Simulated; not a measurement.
# S8Cu4Sm4, r2SCAN: a self-consistent calculation at fixed positions

Program: an electronic-structure code (development build), plane waves with its own PAW datasets. The cell is a known structure type with other elements put in, then strained and with its atoms displaced. It was generated, and needn't be a real material.

## Input

Lengths are in Å, energies in eV and positions fractional. Keys for the starting density, mixing and convergence are left out.

```yaml
crystal:
  lattice:
    - [6.359005, -0.063972, 0.077204]
    - [-0.070853, 7.093652, 0.143598]
    - [-0.754433, 0.144914, 6.769688]
  atoms:
    - { symbol: S, position: [0.089366, 0.389617, 0.273831] }
    - { symbol: S, position: [0.896428, 0.884614, 0.220334] }
    - { symbol: S, position: [0.898869, 0.612768, 0.721836] }
    - { symbol: S, position: [0.095339, 0.103396, 0.786381] }
    - { symbol: Cu, position: [0.083669, 0.651392, 0.052571] }
    - { symbol: Cu, position: [0.929034, 0.154022, 0.447203] }
    - { symbol: Cu, position: [0.929263, 0.340241, 0.949004] }
    - { symbol: Cu, position: [0.077351, 0.836965, 0.542077] }
    - { symbol: Sm, position: [0.308356, 0.047895, 0.196132] }
    - { symbol: Sm, position: [0.695236, 0.548643, 0.298775] }
    - { symbol: Sm, position: [0.698682, 0.95297, 0.799908] }
    - { symbol: Sm, position: [0.309661, 0.454577, 0.69431] }
    - { symbol: S, position: [0.578035, 0.274112, 0.000963] }
    - { symbol: S, position: [0.420982, 0.776293, 0.499829] }
    - { symbol: S, position: [0.427168, 0.727645, 0.997651] }
    - { symbol: S, position: [0.576616, 0.226549, 0.499017] }
kpoints:
  mp_grid: { grid: [3, 3, 3], shift: [0.0, 0.5, 0.0] }
magnetization:
  spin_polarized: false
scf:
  occupations: { method: fermi_dirac, width: 0.0398 }
  lower_state_search: standard
hamiltonian:
  pseudopotentials: { kind: paw }
  xc: r2scan
basis:
  ecutwfc: 500
```

## Result

- Free energy: -66807.7206 eV per cell, -4175.4825 eV per atom (its zero depends on the PAW datasets)
- Energy extrapolated to zero smearing: -66807.6367 eV per cell
- Valence electrons: 188
- k-points at the start of the run: 14
- Spin: not polarised

Electrons near each atom are the smooth valence density's integral over a sphere (radii in Å: S 1.32, Cu 1.40, Sm 1.40). The spheres may overlap, only waves up to 11 Å⁻¹ are summed, and the values aren't ionic charges.

| Atom | Electrons |
|---|---|
| S 1 | 5.50 |
| S 2 | 5.46 |
| S 3 | 5.46 |
| S 4 | 5.45 |
| Cu 5 | 18.70 |
| Cu 6 | 18.67 |
| Cu 7 | 18.71 |
| Cu 8 | 18.73 |
| Sm 9 | 13.67 |
| Sm 10 | 13.67 |
| Sm 11 | 13.69 |
| Sm 12 | 13.65 |
| S 13 | 5.48 |
| S 14 | 5.50 |
| S 15 | 5.49 |
| S 16 | 5.47 |

Long-wave Fourier components of the smooth valence density, as the integral over the cell of the density times exp(-iG·r), in electrons:

| h k l | d, Å | Re | Im |
|---|---|---|---|
| 0 1 0 | 7.088 | -0.38 | 0.57 |
| 0 0 1 | 6.774 | 0.11 | -1.46 |
| 1 0 0 | 6.328 | 42.9 | -0.95 |
| 0 1 1 | 5.000 | -20.5 | -1.53 |
| 1 0 -1 | 4.869 | 0.36 | 0.75 |
| 0 1 -1 | 4.801 | -21.1 | -1.40 |
| 1 -1 0 | 4.758 | -14.4 | 1.47 |
| 1 1 0 | 4.684 | 14.3 | 0.38 |
| 1 0 1 | 4.413 | -0.73 | -1.09 |
| 1 -1 -1 | 4.093 | -4.99 | 1.36 |
| 1 1 -1 | 3.938 | -6.16 | -1.35 |
| 1 1 1 | 3.773 | -54.4 | -0.87 |
| 1 -1 1 | 3.720 | -54.5 | 2.47 |
| 0 2 0 | 3.544 | -2.00 | -1.49 |

This state isn't known to be the ground state. Spin polarisation was switched off, and a magnetic state may lie much lower.
